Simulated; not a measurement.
# Cs2I6Be2, r2SCAN: a self-consistent calculation at fixed positions

Program: an electronic-structure code (development build), plane waves with its own PAW datasets. The cell is a known structure type with other elements put in, at an estimated volume. It was generated, and needn't be a real material.

## Input

Lengths are in Å, energies in eV and positions fractional. Keys for the starting density, mixing and convergence are left out.

```yaml
crystal:
  lattice:
    - [4.07223, 7.053309, 0.0]
    - [-4.07223, 7.053309, 0.0]
    - [0.0, 0.0, 6.79106]
  atoms:
    - { symbol: Cs, position: [0.3333, 0.3334, 0.25] }
    - { symbol: Cs, position: [0.6666, 0.6667, 0.75] }
    - { symbol: I, position: [0.169, 0.662, 0.75] }
    - { symbol: I, position: [0.338, 0.831, 0.25] }
    - { symbol: I, position: [0.169, 0.169, 0.75] }
    - { symbol: I, position: [0.831, 0.338, 0.25] }
    - { symbol: I, position: [0.662, 0.169, 0.75] }
    - { symbol: I, position: [0.831, 0.831, 0.25] }
    - { symbol: Be, position: [0.0, 0.0, 0.0] }
    - { symbol: Be, position: [0.0, 0.0, 0.5] }
kpoints:
  mp_grid: { grid: [3, 3, 3], shift: [0.0, 0.0, 0.5] }
magnetization:
  spin_polarized: false
scf:
  occupations: { method: fermi_dirac }
  lower_state_search: "off"
hamiltonian:
  pseudopotentials: { kind: paw }
  xc: r2scan
basis:
  ecutwfc: 500
```

## Result

- Free energy: -56734.9773 eV per cell, -5673.4977 eV per atom (its zero depends on the PAW datasets)
- Energy extrapolated to zero smearing: -56734.9773 eV per cell
- Valence electrons: 124
- k-points at the start of the run: 8
- Spin: not polarised

Electrons near each atom are the smooth valence density's integral over a sphere (radii in Å: Cs 1.40, I 1.40, Be 1.31). The spheres may overlap, only waves up to 11 Å⁻¹ are summed, and the values aren't ionic charges.

| Atom | Electrons |
|---|---|
| Cs 1 | 6.68 |
| Cs 2 | 6.68 |
| I 3 | 15.09 |
| I 4 | 15.09 |
| I 5 | 15.09 |
| I 6 | 15.09 |
| I 7 | 15.09 |
| I 8 | 15.09 |
| Be 9 | 1.01 |
| Be 10 | 1.01 |

Long-wave Fourier components of the smooth valence density, as its integral over the cell times exp(-iG·r), in electrons:

| h k l | d, Å | Re | Im |
|---|---|---|---|
| 0 1 0 | 7.053 | 9.56 | 0.00 |
| 1 0 0 | 7.053 | 9.56 | 0.00 |
| 1 1 0 | 7.053 | 9.57 | 0.00 |
| 0 1 1 | 4.892 | 14.8 | 0.00 |
| 0 1 -1 | 4.892 | -14.8 | 0.00 |
| 1 0 1 | 4.892 | 14.8 | 0.00 |
| 1 0 -1 | 4.892 | -14.8 | 0.00 |
| 1 1 1 | 4.892 | -14.8 | 0.00 |
| 1 1 -1 | 4.892 | 14.8 | 0.00 |
| 1 -1 0 | 4.072 | -14.4 | 0.01 |
| 1 2 0 | 4.072 | -14.4 | 0.00 |
| 2 1 0 | 4.072 | -14.4 | 0.00 |
| 0 2 0 | 3.527 | -37.3 | 0.00 |
| 2 0 0 | 3.527 | -37.3 | 0.00 |

This state isn't known to be the ground state.
